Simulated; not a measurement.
# V2F6, r2SCAN +U: a self-consistent calculation at fixed positions

Program: an electronic-structure code (development build), plane waves with its own PAW datasets. The cell matches entry 1000468 of the Crystallography Open Database, at 0.962 times its volume per atom.

## Input

Lengths are in Å, energies in eV and positions fractional. Keys for the starting density, mixing and convergence are left out.

```yaml
crystal:
  lattice:
    - [2.55115332, 1.472906, 4.42239071]
    - [-2.55115332, 1.472906, 4.42239071]
    - [0.0, -2.94582187, 4.42239071]
  atoms:
    - { symbol: V, position: [0.0, 0.0, 0.0], spin: 2.0 }
    - { symbol: V, position: [0.5, 0.5, 0.5], spin: -2.0 }
    - { symbol: F, position: [0.6501, 0.8499, 0.25] }
    - { symbol: F, position: [0.25, 0.6501, 0.8499] }
    - { symbol: F, position: [0.8499, 0.25, 0.6501] }
    - { symbol: F, position: [0.3499, 0.1501, 0.75] }
    - { symbol: F, position: [0.75, 0.3499, 0.1501] }
    - { symbol: F, position: [0.1501, 0.75, 0.3499] }
kpoints:
  mp_grid: { grid: [4, 4, 4], shift: [0.0, 0.0, 0.0] }
magnetization:
  spin_polarized: true
scf:
  occupations: { method: gaussian, width: 0.0972 }
hamiltonian:
  pseudopotentials: { kind: paw }
  xc: r2scan
  hubbard: { projectors: atomic, sites: [{ species: V, l: d, u_eff: 6.87 }] }
basis:
  ecutwfc: 500
```

## Result

- Free energy: -10692.0258 eV per cell, -1336.5032 eV per atom (its zero depends on the PAW datasets)
- Energy extrapolated to zero smearing: -10692.0258 eV per cell
- Valence electrons: 68
- k-points at the start of the run: 14
- Spin: collinear
- Total spin moment of the cell: about 0.0 μB

Electrons near each atom are the smooth valence density's integral over a sphere (radii in Å: V 1.40, F 0.96). The spheres may overlap, only waves up to 11 Å⁻¹ are summed, and the values aren't ionic charges. The spin moments are the program's own, from other spheres that don't overlap.

| Atom | Electrons | Spin moment, μB |
|---|---|---|
| V 1 | 13.00 | 1.55 |
| V 2 | 13.00 | -1.55 |
| F 3 | 6.83 | 0.00 |
| F 4 | 6.83 | 0.00 |
| F 5 | 6.83 | 0.00 |
| F 6 | 6.83 | 0.00 |
| F 7 | 6.83 | 0.00 |
| F 8 | 6.83 | 0.00 |

Long-wave Fourier components of the smooth valence density, as its integral over the cell times exp(-iG·r), in electrons:

| h k l | d, Å | Re | Im |
|---|---|---|---|
| 0 1 1 | 3.678 | 25.6 | 0.00 |
| 1 1 0 | 3.678 | 25.6 | 0.00 |
| 1 0 1 | 3.678 | 25.6 | 0.00 |
| 1 1 2 | 2.653 | 8.59 | 0.00 |
| 1 2 1 | 2.653 | 8.59 | 0.00 |
| 2 1 1 | 2.653 | 8.59 | 0.00 |
| 0 1 -1 | 2.551 | 1.25 | 0.00 |
| 1 0 -1 | 2.551 | 1.25 | 0.00 |
| 1 -1 0 | 2.551 | 1.25 | 0.00 |
| 2 2 2 | 2.211 | -13.8 | 0.00 |
| 0 1 2 | 2.210 | -18.9 | 0.00 |
| 0 2 1 | 2.210 | 18.9 | 0.00 |
| 2 1 0 | 2.210 | 18.9 | 0.00 |
| 1 0 2 | 2.210 | 18.9 | 0.00 |

This state isn't known to be the ground state.
